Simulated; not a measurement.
# Er8In4, PBE +U: a self-consistent calculation at fixed positions

Program: an electronic-structure code (development build), plane waves with its own PAW datasets. The cell matches entry 1524048 of the Crystallography Open Database, at 0.974 times its volume per atom.

## Input

Lengths are in Å, energies in eV and positions fractional. Keys for the starting density, mixing and convergence are left out.

```yaml
crystal:
  lattice:
    - [2.62396465, 4.54483562, 0.0]
    - [-2.62396465, 4.54483562, 6.52150611]
    - [5.24792931, 0.0, 6.52150611]
  atoms:
    - { symbol: Er, position: [0.0, 0.0, 0.0], spin: 3.0 }
    - { symbol: Er, position: [0.5, 0.5, 0.5], spin: 3.0 }
    - { symbol: Er, position: [0.25, 0.75, 0.75], spin: 3.0 }
    - { symbol: Er, position: [0.75, 0.25, 0.25], spin: 3.0 }
    - { symbol: Er, position: [0.125, 0.5417, 0.2083], spin: 3.0 }
    - { symbol: Er, position: [0.625, 0.0417, 0.7083], spin: 3.0 }
    - { symbol: Er, position: [0.37495, 0.95835, 0.29165], spin: 3.0 }
    - { symbol: Er, position: [0.87495, 0.45835, 0.79165], spin: 3.0 }
    - { symbol: In, position: [0.375, 0.2917, 0.9583] }
    - { symbol: In, position: [0.875, 0.7917, 0.4583] }
    - { symbol: In, position: [0.12495, 0.20835, 0.54165] }
    - { symbol: In, position: [0.62495, 0.70835, 0.04165] }
kpoints:
  mp_grid: { grid: [4, 3, 3], shift: [0.0, 0.0, 0.0] }
magnetization:
  spin_polarized: true
scf:
  occupations: { method: fermi_dirac, width: 0.104 }
hamiltonian:
  pseudopotentials: { kind: paw }
  xc: pbe
  hubbard:
    projectors: all-electron-ortho-atomic
    sites: [{ species: Er, l: f, u: 7.36, j: 0.67 }]
basis:
  ecutwfc: 420
```

## Result

- Free energy: -119094.8839 eV per cell, -9924.5737 eV per atom (its zero depends on the PAW datasets)
- Energy extrapolated to zero smearing: -119094.6902 eV per cell
- Valence electrons: 228
- k-points at the start of the run: 19
- Spin: collinear

Electrons near each atom are the smooth valence density's integral over a sphere (radii in Å: Er 1.40, In 1.40). The spheres may overlap, only waves up to 11 Å⁻¹ are summed, and the values aren't ionic charges. The spin moments are the program's own, from other spheres that don't overlap.

| Atom | Electrons | Spin moment, μB |
|---|---|---|
| Er 1 | 19.84 | 3.23 |
| Er 2 | 19.84 | 3.23 |
| Er 3 | 19.84 | 3.23 |
| Er 4 | 19.84 | 3.23 |
| Er 5 | 19.85 | 3.13 |
| Er 6 | 19.85 | 3.13 |
| Er 7 | 19.85 | 3.13 |
| Er 8 | 19.85 | 3.13 |
| In 9 | 11.63 | -0.03 |
| In 10 | 11.63 | -0.03 |
| In 11 | 11.63 | -0.03 |
| In 12 | 11.63 | -0.03 |

Long-wave Fourier components of the smooth valence density, as its integral over the cell times exp(-iG·r), in electrons:

| h k l | d, Å | Re | Im |
|---|---|---|---|
| 0 1 -1 | 4.545 | 15.3 | 0.02 |
| 1 0 1 | 4.545 | 15.3 | -0.02 |
| 1 1 0 | 4.545 | 15.4 | 0.00 |
| 0 0 2 | 3.729 | -25.1 | -0.01 |
| 0 2 0 | 3.729 | 25.1 | -0.01 |
| 1 1 2 | 3.729 | 25.1 | 0.01 |
| 1 -1 0 | 3.729 | -25.1 | -0.01 |
| 1 2 1 | 3.729 | -25.1 | 0.00 |
| 1 0 -1 | 3.729 | 25.1 | 0.00 |
| 0 2 2 | 3.261 | -32.7 | 0.00 |
| 0 1 3 | 2.649 | 91.8 | 0.01 |
| 0 3 1 | 2.649 | 91.8 | -0.01 |
| 1 2 3 | 2.649 | 91.8 | 0.01 |
| 1 -2 -1 | 2.649 | 91.8 | 0.01 |

This state isn't known to be the ground state. An open f shell has many self-consistent states, and a run often ends in a higher one.
